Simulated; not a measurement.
# Ir2LiO6Ag3, PBE: a self-consistent calculation at fixed positions

Program: an electronic-structure code (development build), plane waves with its own PAW datasets. The cell is disordered. It was generated, and needn't be a real material.

## Input

Lengths are in Å, energies in eV and positions fractional. Keys for the starting density, mixing and convergence are left out.

```yaml
crystal:
  lattice:
    - [5.980017, -0.949301, 0.460651]
    - [-0.067024, 5.361221, 0.202305]
    - [0.665416, 0.169217, 4.85432]
  atoms:
    - { symbol: Ir, position: [0.681663, 0.145142, 0.783333] }
    - { symbol: Ir, position: [0.69727, 0.65311, 0.699511] }
    - { symbol: Li, position: [0.178973, 0.270498, 0.131629] }
    - { symbol: O, position: [0.962002, 0.000437, 0.487982] }
    - { symbol: O, position: [0.439155, 0.870594, 0.57133] }
    - { symbol: O, position: [0.77985, 0.156516, 0.298825] }
    - { symbol: O, position: [0.428873, 0.133322, 0.336308] }
    - { symbol: O, position: [0.037746, 0.084126, 0.806323] }
    - { symbol: O, position: [0.436726, 0.342816, 0.596746] }
    - { symbol: Ag, position: [0.378338, 0.758282, 0.142881] }
    - { symbol: Ag, position: [0.914092, 0.742112, 0.141346] }
    - { symbol: Ag, position: [0.128126, 0.538295, 0.670125] }
kpoints:
  mp_grid: { grid: [3, 4, 4], shift: [0.5, 0.0, 0.0] }
magnetization:
  spin_polarized: false
scf:
  occupations: { method: fermi_dirac }
  lower_state_search: "off"
hamiltonian:
  pseudopotentials: { kind: paw }
  xc: pbe
basis:
  ecutwfc: 420
```

## Result

- Free energy: -50229.2326 eV per cell, -4185.7694 eV per atom (its zero depends on the PAW datasets)
- Energy extrapolated to zero smearing: -50229.0809 eV per cell
- Valence electrons: 130
- k-points at the start of the run: 26
- Spin: not polarised

Electrons near each atom are the smooth valence density's integral over a sphere (radii in Å: Ir 1.40, Li 1.40, O 0.95, Ag 1.40). The spheres may overlap, only waves up to 11 Å⁻¹ are summed, and the values aren't ionic charges.

| Atom | Electrons |
|---|---|
| Ir 1 | 15.60 |
| Ir 2 | 15.77 |
| Li 3 | 2.79 |
| O 4 | 5.42 |
| O 5 | 5.44 |
| O 6 | 5.35 |
| O 7 | 5.37 |
| O 8 | 5.44 |
| O 9 | 5.43 |
| Ag 10 | 18.07 |
| Ag 11 | 18.04 |
| Ag 12 | 18.05 |

Long-wave Fourier components of the smooth valence density, as its integral over the cell times exp(-iG·r), in electrons:

| h k l | d, Å | Re | Im |
|---|---|---|---|
| 1 0 0 | 5.844 | 0.87 | 8.43 |
| 0 1 0 | 5.261 | 1.65 | 22.9 |
| 0 0 1 | 4.772 | -4.21 | 13.7 |
| 1 -1 0 | 4.326 | -10.9 | 6.33 |
| 1 0 1 | 4.170 | -6.34 | 2.89 |
| 0 1 1 | 3.740 | 17.4 | -0.86 |
| 1 1 0 | 3.594 | -1.88 | 15.0 |
| 0 1 -1 | 3.359 | -9.81 | 24.4 |
| 1 0 -1 | 3.355 | 12.2 | 1.37 |
| 1 -1 1 | 3.329 | -9.86 | -2.40 |
| 1 1 1 | 3.210 | -1.08 | -8.70 |
| 1 -1 -1 | 3.094 | 6.56 | -1.56 |
| 2 0 0 | 2.922 | 3.01 | 7.03 |
| 2 -1 0 | 2.781 | 26.2 | 9.04 |

This state isn't known to be the ground state.
